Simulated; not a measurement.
# Er2Rb2F2, r2SCAN: a self-consistent calculation at fixed positions

Program: an electronic-structure code (development build), plane waves with its own PAW datasets. The cell is a known structure type with other elements put in, at an estimated volume. It was generated, and needn't be a real material.

## Input

Lengths are in Å, energies in eV and positions fractional. Keys for the starting density, mixing and convergence are left out.

```yaml
crystal:
  lattice:
    - [4.20729213, 0.0, 0.0]
    - [0.0, 4.20729213, 0.0]
    - [0.0, 0.0, 8.73747292]
  atoms:
    - { symbol: Er, position: [0.25, 0.25, 0.16392] }
    - { symbol: Er, position: [0.75, 0.75, 0.83608] }
    - { symbol: Rb, position: [0.25, 0.25, 0.66297] }
    - { symbol: Rb, position: [0.75, 0.75, 0.33703] }
    - { symbol: F, position: [0.75, 0.25, 0.0] }
    - { symbol: F, position: [0.25, 0.75, 0.0] }
kpoints:
  mp_grid: { grid: [4, 4, 2], shift: [0.0, 0.0, 0.5] }
magnetization:
  spin_polarized: false
scf:
  occupations: { method: fermi_dirac, width: 0.0148 }
  lower_state_search: standard
hamiltonian:
  pseudopotentials: { kind: paw }
  xc: r2scan
basis:
  ecutwfc: 500
```

## Result

- Free energy: -32369.5570 eV per cell, -5394.9262 eV per atom (its zero depends on the PAW datasets)
- Energy extrapolated to zero smearing: -32369.5289 eV per cell
- Valence electrons: 76
- k-points at the start of the run: 16 (the crystal's symmetry wasn't imposed)
- Spin: not polarised

Electrons near each atom are the smooth valence density's integral over a sphere (radii in Å: Er 1.40, Rb 1.40, F 0.96). The spheres may overlap, only waves up to 11 Å⁻¹ are summed, and the values aren't ionic charges.

| Atom | Electrons |
|---|---|
| Er 1 | 20.02 |
| Er 2 | 20.02 |
| Rb 3 | 7.55 |
| Rb 4 | 7.55 |
| F 5 | 6.72 |
| F 6 | 6.72 |

Long-wave Fourier components of the smooth valence density, as its integral over the cell times exp(-iG·r), in electrons:

| h k l | d, Å | Re | Im |
|---|---|---|---|
| 0 0 1 | 8.738 | 26.4 | 0.00 |
| 0 0 2 | 4.369 | -9.56 | 0.00 |
| 0 1 1 | 3.791 | -19.5 | 0.00 |
| 0 1 -1 | 3.791 | 19.5 | 0.00 |
| 1 0 1 | 3.791 | -19.5 | 0.00 |
| 1 0 -1 | 3.791 | 19.5 | 0.00 |
| 0 1 2 | 3.030 | -33.4 | 0.00 |
| 0 1 -2 | 3.030 | 33.4 | 0.00 |
| 1 0 2 | 3.030 | -33.4 | 0.00 |
| 1 0 -2 | 3.030 | 33.4 | 0.00 |
| 1 1 0 | 2.975 | -26.2 | 0.00 |
| 1 -1 0 | 2.975 | 26.2 | 0.00 |
| 0 0 3 | 2.913 | -9.70 | 0.00 |
| 1 1 1 | 2.816 | 0.04 | 0.00 |

This state isn't known to be the ground state.
